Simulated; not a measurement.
# SBeO4, PBE: a self-consistent calculation at fixed positions

Program: an electronic-structure code (development build), plane waves with its own PAW datasets. The cell matches entry 1528540 of the Crystallography Open Database, at 1.036 times its volume per atom.

## Input

Lengths are in Å, energies in eV and positions fractional. Keys for the starting density, mixing and convergence are left out.

```yaml
crystal:
  lattice:
    - [0.0, 4.542647, 0.0]
    - [4.542647, 0.0, 0.0]
    - [2.271323, 2.271323, -3.490453]
  atoms:
    - { symbol: S, position: [0.0, 0.0, 0.0] }
    - { symbol: Be, position: [0.75, 0.25, 0.5] }
    - { symbol: O, position: [0.364, 0.002, 0.74] }
    - { symbol: O, position: [0.998, 0.104, 0.26] }
    - { symbol: O, position: [0.896, 0.258, 0.74] }
    - { symbol: O, position: [0.742, 0.636, 0.26] }
kpoints:
  mp_grid: { grid: [5, 5, 5], shift: [0.0, 0.0, 0.0] }
magnetization:
  spin_polarized: false
scf:
  occupations: { method: gaussian, width: 0.1698 }
  lower_state_search: "off"
hamiltonian:
  pseudopotentials: { kind: paw }
  xc: pbe
basis:
  ecutwfc: 420
```

## Result

- Free energy: -3265.3239 eV per cell, -544.2207 eV per atom (its zero depends on the PAW datasets)
- Energy extrapolated to zero smearing: -3265.3239 eV per cell
- Valence electrons: 32
- k-points at the start of the run: 21
- Spin: not polarised

Electrons near each atom are the smooth valence density's integral over a sphere (radii in Å: S 1.32, Be 1.31, O 0.95). The spheres may overlap, only waves up to 11 Å⁻¹ are summed, and the values aren't ionic charges.

| Atom | Electrons |
|---|---|
| S 1 | 9.42 |
| Be 2 | 5.06 |
| O 3 | 5.96 |
| O 4 | 5.96 |
| O 5 | 5.96 |
| O 6 | 5.96 |

Long-wave Fourier components of the smooth valence density, as its integral over the cell times exp(-iG·r), in electrons:

| h k l | d, Å | Re | Im |
|---|---|---|---|
| 0 1 0 | 3.808 | 8.53 | -5.10 |
| 0 1 1 | 3.808 | 8.53 | 5.10 |
| 1 0 0 | 3.808 | 8.53 | 5.10 |
| 1 0 1 | 3.808 | 8.53 | -5.10 |
| 0 0 1 | 3.490 | 0.90 | 0.00 |
| 1 1 1 | 3.212 | 3.19 | 0.00 |
| 1 -1 0 | 3.212 | 3.19 | 0.00 |
| 1 1 2 | 2.364 | 1.45 | 10.6 |
| 1 -1 1 | 2.364 | 1.45 | -10.6 |
| 1 -1 -1 | 2.364 | 1.45 | 10.6 |
| 1 1 0 | 2.364 | 1.45 | -10.6 |
| 0 2 1 | 2.271 | -5.77 | 0.00 |
| 2 0 1 | 2.271 | -5.77 | 0.00 |
| 0 1 2 | 2.071 | -3.09 | 2.35 |

This state isn't known to be the ground state.
